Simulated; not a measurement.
# Au2Ca4Os2, LDA with spin-orbit coupling: a self-consistent calculation at fixed positions

Program: an electronic-structure code (development build), plane waves with its own PAW datasets. The cell is a known structure type with other elements put in, at an estimated volume. It was generated, and needn't be a real material.

## Input

Lengths are in Å, energies in eV and positions fractional. Keys for the starting density, mixing and convergence are left out.

```yaml
crystal:
  lattice:
    - [3.66146016, 0.0, 0.0]
    - [1.83073058, -9.23400758, 0.0]
    - [0.0, 0.0, -5.02901266]
  atoms:
    - { symbol: Au, position: [0.04026, 0.91948, 0.75] }
    - { symbol: Au, position: [0.95974, 0.08052, 0.25] }
    - { symbol: Ca, position: [0.21499, 0.57002, 0.75] }
    - { symbol: Ca, position: [0.78501, 0.42998, 0.25] }
    - { symbol: Os, position: [0.80663, 0.38674, 0.75], spin: 2, spin_axis: [1.0, 0.0, 0.0] }
    - { symbol: Os, position: [0.19337, 0.61326, 0.25], spin: 2, spin_axis: [1.0, 0.0, 0.0] }
    - { symbol: Ca, position: [0.39767, 0.20466, 0.75] }
    - { symbol: Ca, position: [0.60233, 0.79534, 0.25] }
kpoints:
  mp_grid: { grid: [5, 2, 4], shift: [0.5, 0.5, 0.5] }
magnetization:
  noncollinear: true
  spin_orbit: true
scf:
  occupations: { method: fermi_dirac, width: 0.0158 }
hamiltonian:
  pseudopotentials: { kind: paw_fr }
  xc: lda
basis:
  ecutwfc: 420
```

## Result

- Free energy: -55178.9094 eV per cell, -6897.3637 eV per atom (its zero depends on the PAW datasets)
- Energy extrapolated to zero smearing: -55178.9058 eV per cell
- Valence electrons: 110
- k-points at the start of the run: 10
- Spin: spinor wavefunctions
- Total spin moment of the cell: about (0.0, 0.4, 0.0) μB

Electrons near each atom are the smooth valence density's integral over a sphere (radii in Å: Au 1.40, Ca 1.40, Os 1.40). The spheres may overlap, only waves up to 11 Å⁻¹ are summed, and the values aren't ionic charges. The spin moments are the program's own, under a smooth weight round each atom that overlaps its neighbours', so an atom can show some of a neighbour's spin and they needn't add up to the total.

| Atom | Electrons | Spin moment (x, y, z), μB |
|---|---|---|
| Au 1 | 17.72 | 0.00, 0.01, 0.00 |
| Au 2 | 17.72 | 0.00, 0.01, 0.00 |
| Ca 3 | 9.28 | 0.00, 0.02, 0.00 |
| Ca 4 | 9.28 | 0.00, 0.02, 0.00 |
| Os 5 | 15.20 | 0.00, 0.12, 0.00 |
| Os 6 | 15.20 | 0.00, 0.12, 0.00 |
| Ca 7 | 8.89 | 0.00, 0.01, 0.00 |
| Ca 8 | 8.89 | 0.00, 0.01, 0.00 |

Long-wave Fourier components of the smooth valence density, as its integral over the cell times exp(-iG·r), in electrons:

| h k l | d, Å | Re | Im |
|---|---|---|---|
| 0 1 0 | 9.234 | -2.93 | 0.00 |
| 0 2 0 | 4.617 | 17.0 | 0.00 |
| 0 1 1 | 4.417 | 9.38 | 0.00 |
| 0 1 -1 | 4.417 | -9.38 | 0.00 |
| 1 0 0 | 3.592 | 26.1 | 0.00 |
| 1 1 0 | 3.592 | 26.1 | 0.00 |
| 0 2 1 | 3.401 | -26.1 | 0.00 |
| 0 2 -1 | 3.401 | 26.1 | 0.00 |
| 1 -1 0 | 3.147 | -2.40 | 0.00 |
| 1 2 0 | 3.147 | -2.41 | 0.00 |
| 0 3 0 | 3.078 | -0.32 | 0.00 |
| 1 0 1 | 2.923 | 6.47 | 0.00 |
| 1 0 -1 | 2.923 | -6.47 | 0.00 |
| 1 1 1 | 2.923 | -6.47 | 0.00 |

This state isn't known to be the ground state.
